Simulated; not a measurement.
# Br3Yb, r2SCAN: a self-consistent calculation at fixed positions

Program: an electronic-structure code (development build), plane waves with its own PAW datasets. The cell is a known structure type with other elements put in, then strained and with its atoms displaced. It was generated, and needn't be a real material.

## Input

Lengths are in Å, energies in eV and positions fractional. Keys for the starting density, mixing and convergence are left out.

```yaml
crystal:
  lattice:
    - [4.76582, 0.049267, -0.032272]
    - [0.049267, 4.852962, 0.007001]
    - [-0.032272, 0.007001, 4.695643]
  atoms:
    - { symbol: Br, position: [0.974539, 0.493442, 0.487371] }
    - { symbol: Br, position: [0.519419, 0.947637, 0.439711] }
    - { symbol: Br, position: [0.468476, 0.598504, 0.006298] }
    - { symbol: Yb, position: [0.96197, 0.019782, 0.929284] }
kpoints:
  mp_grid: { grid: [4, 4, 4], shift: [0.5, 0.5, 0.0] }
magnetization:
  spin_polarized: false
scf:
  occupations: { method: methfessel_paxton, width: 0.0193 }
  lower_state_search: standard
hamiltonian:
  pseudopotentials: { kind: paw }
  xc: r2scan
basis:
  ecutwfc: 500
```

## Result

- Free energy: -22188.7179 eV per cell, -5547.1795 eV per atom (its zero depends on the PAW datasets)
- Energy extrapolated to zero smearing: -22188.7179 eV per cell
- Valence electrons: 45
- k-points at the start of the run: 32
- Spin: not polarised

Electrons near each atom are the smooth valence density's integral over a sphere (radii in Å: Br 1.40, Yb 1.40). The spheres may overlap, only waves up to 11 Å⁻¹ are summed, and the values aren't ionic charges.

| Atom | Electrons |
|---|---|
| Br 1 | 6.12 |
| Br 2 | 6.11 |
| Br 3 | 6.09 |
| Yb 4 | 21.79 |

Long-wave Fourier components of the smooth valence density, as the integral over the cell of the density times exp(-iG·r), in electrons:

| h k l | d, Å | Re | Im |
|---|---|---|---|
| 0 1 0 | 4.852 | 15.4 | 1.81 |
| 1 0 0 | 4.765 | 14.5 | 5.15 |
| 0 0 1 | 4.695 | 13.2 | 6.17 |
| 1 1 0 | 3.435 | 13.7 | -0.82 |
| 0 1 1 | 3.380 | 14.6 | 5.88 |
| 0 1 -1 | 3.369 | 11.9 | -7.33 |
| 1 0 -1 | 3.368 | 13.3 | -6.34 |
| 1 -1 0 | 3.365 | 12.0 | 9.84 |
| 1 0 1 | 3.322 | 10.0 | 10.5 |
| 1 1 -1 | 2.783 | 22.0 | -6.13 |
| 1 1 1 | 2.762 | 19.9 | 9.25 |
| 1 -1 -1 | 2.751 | 21.2 | -1.13 |
| 1 -1 1 | 2.720 | 16.9 | 13.1 |
| 0 2 0 | 2.426 | 17.5 | -3.91 |

This state isn't known to be the ground state.
